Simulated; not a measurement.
# TiC, PBE: a self-consistent calculation at fixed positions

Program: an electronic-structure code (development build), plane waves with its own PAW datasets. The cell is a known structure type with other elements put in, then strained and with its atoms displaced. It was generated, and needn't be a real material.

## Input

Lengths are in Å, energies in eV and positions fractional. Keys for the starting density, mixing and convergence are left out.

```yaml
crystal:
  lattice:
    - [-0.017434, 2.062668, 2.098805]
    - [2.070143, -0.028384, 2.109755]
    - [2.049447, 2.052922, -0.007688]
  atoms:
    - { symbol: Ti, position: [0.001696, 0.986203, 0.024354] }
    - { symbol: C, position: [0.516609, 0.48021, 0.504958] }
kpoints:
  mp_grid: { grid: [7, 7, 7], shift: [0.0, 0.0, 0.5] }
magnetization:
  spin_polarized: false
scf:
  occupations: { method: fermi_dirac }
  lower_state_search: "off"
hamiltonian:
  pseudopotentials: { kind: paw }
  xc: pbe
basis:
  ecutwfc: 420
```

## Result

- Free energy: -2751.9999 eV per cell, -1375.9999 eV per atom (its zero depends on the PAW datasets)
- Energy extrapolated to zero smearing: -2751.9949 eV per cell
- Valence electrons: 16
- k-points at the start of the run: 172
- Spin: not polarised

Electrons near each atom are the smooth valence density's integral over a sphere (radii in Å: Ti 1.40, C 1.06). The spheres may overlap, only waves up to 11 Å⁻¹ are summed, and the values aren't ionic charges.

| Atom | Electrons |
|---|---|
| Ti 1 | 12.03 |
| C 2 | 4.10 |

Long-wave Fourier components of the smooth valence density, as its integral over the cell times exp(-iG·r), in electrons:

| h k l | d, Å | Re | Im |
|---|---|---|---|
| 0 1 0 | 2.428 | 4.18 | 0.29 |
| 1 0 0 | 2.411 | 4.17 | 0.13 |
| 0 0 1 | 2.396 | 4.07 | -0.86 |
| 1 1 1 | 2.384 | 4.11 | -0.44 |
| 1 1 0 | 2.108 | 6.56 | 0.41 |
| 1 0 1 | 2.072 | 6.31 | -1.00 |
| 0 1 1 | 2.068 | 6.35 | -0.19 |
| 0 1 -1 | 1.484 | 3.26 | 0.76 |
| 1 2 1 | 1.477 | 3.30 | 0.08 |
| 1 -1 0 | 1.477 | 3.26 | -0.38 |
| 1 0 -1 | 1.475 | 3.27 | 0.37 |
| 2 1 1 | 1.471 | 3.26 | -0.30 |
| 1 1 2 | 1.450 | 3.08 | -0.64 |
| 1 2 0 | 1.273 | 1.79 | 0.30 |

This state isn't known to be the ground state.
